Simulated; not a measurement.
# Pt2Si2Nd, a composed functional: a self-consistent calculation at fixed positions

Program: an electronic-structure code (development build), plane waves with its own PAW datasets. The cell is strained, with displaced atoms. It was generated, and needn't be a real material.

## Input

Lengths are in Å, energies in eV and positions fractional. Keys for the starting density, mixing and convergence are left out.

```yaml
crystal:
  lattice:
    - [-0.012343, 4.117276, 0.001896]
    - [4.082706, -0.012343, -0.007864]
    - [2.044266, 2.050276, -4.761782]
  atoms:
    - { symbol: Pt, position: [0.684461, 0.286267, 0.513577] }
    - { symbol: Pt, position: [0.223446, 0.731851, 0.561727] }
    - { symbol: Si, position: [0.373184, 0.366275, 0.320507] }
    - { symbol: Si, position: [0.607103, 0.678759, 0.739799] }
    - { symbol: Nd, position: [0.005572, 0.982288, 0.971602] }
kpoints:
  mp_grid: { grid: [5, 5, 4], shift: [0.5, 0.0, 0.0] }
magnetization:
  spin_polarized: false
scf:
  occupations: { method: fermi_dirac }
  lower_state_search: "off"
hamiltonian:
  pseudopotentials: { kind: paw }
  xc:
    exchange: { pbe: { weight: 1.0, kappa: 1.014, mu: 0.2103 } }
    correlation: lda
basis:
  ecutwfc: 420
```

## Result

- Free energy: -33900.1962 eV per cell, -6780.0392 eV per atom (its zero depends on the PAW datasets)
- Energy extrapolated to zero smearing: -33899.9561 eV per cell
- Valence electrons: 58
- k-points at the start of the run: 51
- Spin: not polarised

Electrons near each atom are the smooth valence density's integral over a sphere (radii in Å: Pt 1.40, Si 1.40, Nd 1.40). The spheres may overlap, only waves up to 11 Å⁻¹ are summed, and the values aren't ionic charges.

| Atom | Electrons |
|---|---|
| Pt 1 | 17.91 |
| Pt 2 | 17.82 |
| Si 3 | 5.09 |
| Si 4 | 4.64 |
| Nd 5 | 11.79 |

Long-wave Fourier components of the smooth valence density, as its integral over the cell times exp(-iG·r), in electrons:

| h k l | d, Å | Re | Im |
|---|---|---|---|
| 0 0 1 | 4.759 | -19.3 | 8.80 |
| 1 0 0 | 3.780 | 2.62 | -1.39 |
| 1 0 1 | 3.778 | 13.7 | 1.81 |
| 0 1 1 | 3.757 | 6.20 | 3.13 |
| 0 1 0 | 3.747 | 1.91 | 1.51 |
| 1 -1 0 | 2.908 | -10.9 | -7.46 |
| 1 1 1 | 2.890 | -13.0 | 1.05 |
| 1 0 -1 | 2.514 | 5.47 | -1.10 |
| 1 0 2 | 2.512 | -1.49 | 2.61 |
| 0 1 2 | 2.510 | 7.48 | 0.53 |
| 0 1 -1 | 2.500 | 11.7 | 0.76 |
| 1 -1 -1 | 2.485 | 19.3 | 8.16 |
| 1 -1 1 | 2.478 | 20.2 | 1.98 |
| 1 1 2 | 2.473 | 20.7 | -1.76 |

This state isn't known to be the ground state.
